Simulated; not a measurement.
# S2Cu3Cl2O6, r2SCAN: a self-consistent calculation at fixed positions

Program: an electronic-structure code (development build), plane waves with its own PAW datasets. The cell is a known structure type with other elements put in, at an estimated volume. It was generated, and needn't be a real material.

## Input

Lengths are in Å, energies in eV and positions fractional. Keys for the starting density, mixing and convergence are left out.

```yaml
crystal:
  lattice:
    - [4.43208, 3.084144, 0.0]
    - [4.43208, -3.084144, 0.0]
    - [2.602302, 0.0, -7.058395]
  atoms:
    - { symbol: S, position: [0.84244, 0.84244, 0.73715] }
    - { symbol: S, position: [0.15756, 0.15756, 0.26285] }
    - { symbol: Cu, position: [0.0, 0.0, 0.0] }
    - { symbol: Cu, position: [0.43034, 0.43034, 0.82039] }
    - { symbol: Cu, position: [0.56966, 0.56966, 0.17961] }
    - { symbol: Cl, position: [0.28908, 0.28908, 0.62983] }
    - { symbol: Cl, position: [0.71092, 0.71092, 0.37017] }
    - { symbol: O, position: [0.72895, 0.11095, 0.8494] }
    - { symbol: O, position: [0.88905, 0.27105, 0.1506] }
    - { symbol: O, position: [0.27105, 0.88905, 0.1506] }
    - { symbol: O, position: [0.11095, 0.72895, 0.8494] }
    - { symbol: O, position: [0.3508, 0.3508, 0.1343] }
    - { symbol: O, position: [0.6492, 0.6492, 0.8657] }
kpoints:
  mp_grid: { grid: [4, 4, 3], shift: [0.5, 0.5, 0.5] }
magnetization:
  spin_polarized: false
scf:
  occupations: { method: fermi_dirac }
  lower_state_search: "off"
hamiltonian:
  pseudopotentials: { kind: paw }
  xc: r2scan
basis:
  ecutwfc: 500
```

## Result

- Free energy: -27278.0108 eV per cell, -2098.3085 eV per atom (its zero depends on the PAW datasets)
- Energy extrapolated to zero smearing: -27277.9386 eV per cell
- Valence electrons: 119
- k-points at the start of the run: 16
- Spin: not polarised

Electrons near each atom are the smooth valence density's integral over a sphere (radii in Å: S 1.32, Cu 1.40, Cl 1.28, O 0.95). The spheres may overlap, only waves up to 11 Å⁻¹ are summed, and the values aren't ionic charges.

| Atom | Electrons |
|---|---|
| S 1 | 6.28 |
| S 2 | 6.28 |
| Cu 3 | 19.04 |
| Cu 4 | 18.86 |
| Cu 5 | 18.86 |
| Cl 6 | 6.21 |
| Cl 7 | 6.21 |
| O 8 | 5.73 |
| O 9 | 5.73 |
| O 10 | 5.73 |
| O 11 | 5.73 |
| O 12 | 5.74 |
| O 13 | 5.74 |

Long-wave Fourier components of the smooth valence density, as its integral over the cell times exp(-iG·r), in electrons:

| h k l | d, Å | Re | Im |
|---|---|---|---|
| 0 0 1 | 7.058 | 44.6 | 0.00 |
| 0 1 0 | 4.954 | -11.5 | 0.00 |
| 1 0 0 | 4.954 | -11.5 | 0.00 |
| 0 1 1 | 4.516 | 9.32 | 0.00 |
| 1 0 1 | 4.516 | 9.32 | 0.00 |
| 1 1 1 | 4.290 | -3.51 | 0.00 |
| 1 1 0 | 4.159 | 33.3 | 0.00 |
| 0 1 -1 | 3.711 | 0.03 | 0.00 |
| 1 0 -1 | 3.711 | 0.03 | 0.00 |
| 0 0 2 | 3.529 | -17.6 | 0.00 |
| 1 1 2 | 3.315 | -16.8 | 0.00 |
| 0 1 2 | 3.203 | 20.8 | 0.00 |
| 1 0 2 | 3.203 | 20.8 | 0.00 |
| 1 1 -1 | 3.139 | 64.4 | 0.00 |

This state isn't known to be the ground state.
